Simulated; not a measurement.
# BiKO6Li6, PBE: a self-consistent calculation at fixed positions

Program: an electronic-structure code (development build), plane waves with its own PAW datasets. The cell is strained, with displaced atoms. It was generated, and needn't be a real material.

## Input

Lengths are in Å, energies in eV and positions fractional. Keys for the starting density, mixing and convergence are left out.

```yaml
crystal:
  lattice:
    - [4.176793, 2.47447, 2.427376]
    - [-4.108218, 2.455216, 2.32793]
    - [0.017613, -4.902232, 2.35022]
  atoms:
    - { symbol: Bi, position: [0.018018, 0.003364, 0.005264] }
    - { symbol: K, position: [0.494405, 0.491248, 0.4895] }
    - { symbol: O, position: [0.280739, 0.911904, 0.275183] }
    - { symbol: O, position: [0.272012, 0.279196, 0.911523] }
    - { symbol: O, position: [0.909605, 0.272963, 0.278176] }
    - { symbol: O, position: [0.719489, 0.087024, 0.719429] }
    - { symbol: O, position: [0.087743, 0.723644, 0.718392] }
    - { symbol: O, position: [0.717029, 0.72495, 0.092297] }
    - { symbol: Li, position: [0.650229, 0.342179, 0.989972] }
    - { symbol: Li, position: [0.999318, 0.654274, 0.341879] }
    - { symbol: Li, position: [0.343218, 0.998091, 0.654286] }
    - { symbol: Li, position: [0.345217, 0.660597, 0.997717] }
    - { symbol: Li, position: [0.998451, 0.347003, 0.664532] }
    - { symbol: Li, position: [0.660707, 0.010643, 0.348519] }
kpoints:
  mp_grid: { grid: [4, 4, 4], shift: [0.0, 0.5, 0.0] }
magnetization:
  spin_polarized: false
scf:
  occupations: { method: fermi_dirac, width: 0.0504 }
  lower_state_search: "off"
hamiltonian:
  pseudopotentials: { kind: paw }
  xc: pbe
basis:
  ecutwfc: 420
```

## Result

- Free energy: -18575.4048 eV per cell, -1326.8146 eV per atom (its zero depends on the PAW datasets)
- Energy extrapolated to zero smearing: -18575.4048 eV per cell
- Valence electrons: 78
- k-points at the start of the run: 32
- Spin: not polarised

Electrons near each atom are the smooth valence density's integral over a sphere (radii in Å: Bi 1.40, K 1.40, O 0.95, Li 1.40). The spheres may overlap, only waves up to 11 Å⁻¹ are summed, and the values aren't ionic charges.

| Atom | Electrons |
|---|---|
| Bi 1 | 13.29 |
| K 2 | 7.87 |
| O 3 | 5.75 |
| O 4 | 5.74 |
| O 5 | 5.72 |
| O 6 | 5.70 |
| O 7 | 5.74 |
| O 8 | 5.69 |
| Li 9 | 3.92 |
| Li 10 | 3.86 |
| Li 11 | 3.89 |
| Li 12 | 4.06 |
| Li 13 | 3.94 |
| Li 14 | 4.04 |

Long-wave Fourier components of the smooth valence density, as the integral over the cell of the density times exp(-iG·r), in electrons:

| h k l | d, Å | Re | Im |
|---|---|---|---|
| 1 0 0 | 5.133 | 9.21 | -1.41 |
| 0 0 1 | 5.095 | 9.34 | -0.74 |
| 0 1 0 | 5.016 | 9.76 | -0.67 |
| 1 0 -1 | 4.233 | 6.32 | -1.50 |
| 0 1 -1 | 4.216 | 6.32 | 0.29 |
| 1 -1 0 | 4.142 | 6.15 | -0.56 |
| 1 1 -1 | 3.280 | 14.2 | -1.38 |
| 1 -1 1 | 3.236 | 14.5 | -1.09 |
| 1 1 0 | 3.209 | 11.3 | -0.64 |
| 1 0 1 | 3.208 | 11.2 | -0.85 |
| 1 -1 -1 | 3.192 | 14.1 | 0.48 |
| 0 1 1 | 3.158 | 11.1 | -0.06 |
| 2 0 -1 | 2.590 | -12.2 | -1.81 |
| 0 1 -2 | 2.584 | -12.4 | 1.02 |

This state isn't known to be the ground state.
